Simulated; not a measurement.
# C2N2Br2H10, PBE: a self-consistent calculation at fixed positions

Program: an electronic-structure code (development build), plane waves with its own PAW datasets. The cell is a slab in vacuum. It was generated, and needn't be a real material.

## Input

Lengths are in Å, energies in eV and positions fractional. Keys for the starting density, mixing and convergence are left out.

```yaml
crystal:
  lattice:
    - [6.897426, 0.0, 0.0]
    - [-0.573959, -7.913554, 0.0]
    - [0.0, 0.0, 19.72801525]
  atoms:
    - { symbol: C, position: [0.016323, 0.822678, 0.54463769] }
    - { symbol: C, position: [0.410142, 0.039225, 0.43936306] }
    - { symbol: "N", position: [0.966522, 0.646222, 0.5287059] }
    - { symbol: "N", position: [0.466333, 0.218449, 0.45547393] }
    - { symbol: Br, position: [0.963149, 0.262737, 0.46504813] }
    - { symbol: Br, position: [0.464146, 0.601408, 0.5212675] }
    - { symbol: H, position: [0.160197, 0.835112, 0.55751112] }
    - { symbol: H, position: [0.431382, 0.978457, 0.48062111] }
    - { symbol: H, position: [0.27122, 0.030228, 0.42628153] }
    - { symbol: H, position: [0.995834, 0.883579, 0.50496556] }
    - { symbol: H, position: [0.04773, 0.603188, 0.49332429] }
    - { symbol: H, position: [0.377825, 0.259099, 0.49545504] }
    - { symbol: H, position: [0.975913, 0.572502, 0.57371847] }
    - { symbol: H, position: [0.61708, 0.247513, 0.46664478] }
    - { symbol: H, position: [0.920887, 0.1396, 0.57186959] }
    - { symbol: H, position: [0.813652, 0.619119, 0.51605696] }
kpoints:
  mp_grid: { grid: [3, 3, 1], shift: [0.5, 0.0, 0.0] }
magnetization:
  spin_polarized: false
scf:
  occupations: { method: fermi_dirac }
hamiltonian:
  pseudopotentials: { kind: paw }
  xc: pbe
basis:
  ecutwfc: 420
efield:
  axis: 3
  dipole_correction: true
```

## Result

- Free energy: -6989.4696 eV per cell, -436.8419 eV per atom (its zero depends on the PAW datasets)
- Energy extrapolated to zero smearing: -6989.3607 eV per cell
- Valence electrons: 42
- k-points at the start of the run: 5
- Spin: not polarised

Electrons near each atom are the smooth valence density's integral over a sphere (radii in Å: C 1.06, N 1.02, Br 1.40, H 0.66). The spheres may overlap, only waves up to 11 Å⁻¹ are summed, and the values aren't ionic charges.

| Atom | Electrons |
|---|---|
| C 1 | 4.60 |
| C 2 | 4.47 |
| N 3 | 5.64 |
| N 4 | 5.27 |
| Br 5 | 5.91 |
| Br 6 | 5.99 |
| H 7 | 0.96 |
| H 8 | 1.04 |
| H 9 | 1.02 |
| H 10 | 1.11 |
| H 11 | 1.03 |
| H 12 | 0.84 |
| H 13 | 0.86 |
| H 14 | 0.86 |
| H 15 | 0.40 |
| H 16 | 0.82 |

Long-wave Fourier components of the smooth valence density, as its integral over the cell times exp(-iG·r), in electrons:

| h k l | d, Å | Re | Im |
|---|---|---|---|
| 0 0 1 | 19.728 | -40.0 | -0.94 |
| 0 0 2 | 9.864 | 34.5 | 1.65 |
| 0 1 0 | 7.914 | -0.90 | -0.53 |
| 0 1 1 | 7.345 | -4.31 | -2.21 |
| 0 1 -1 | 7.345 | 6.72 | 2.88 |
| 1 0 0 | 6.879 | 2.15 | -3.19 |
| 0 0 3 | 6.576 | -26.7 | -1.98 |
| 1 0 1 | 6.496 | -3.06 | 6.25 |
| 1 0 -1 | 6.496 | -1.12 | -0.38 |
| 0 1 2 | 6.173 | 8.19 | 4.87 |
| 0 1 -2 | 6.173 | -12.3 | -4.44 |
| 1 0 2 | 5.643 | 3.65 | -8.29 |
| 1 0 -2 | 5.643 | 0.21 | 3.85 |
| 1 -1 0 | 5.388 | -2.15 | -8.67 |

This state isn't known to be the ground state.
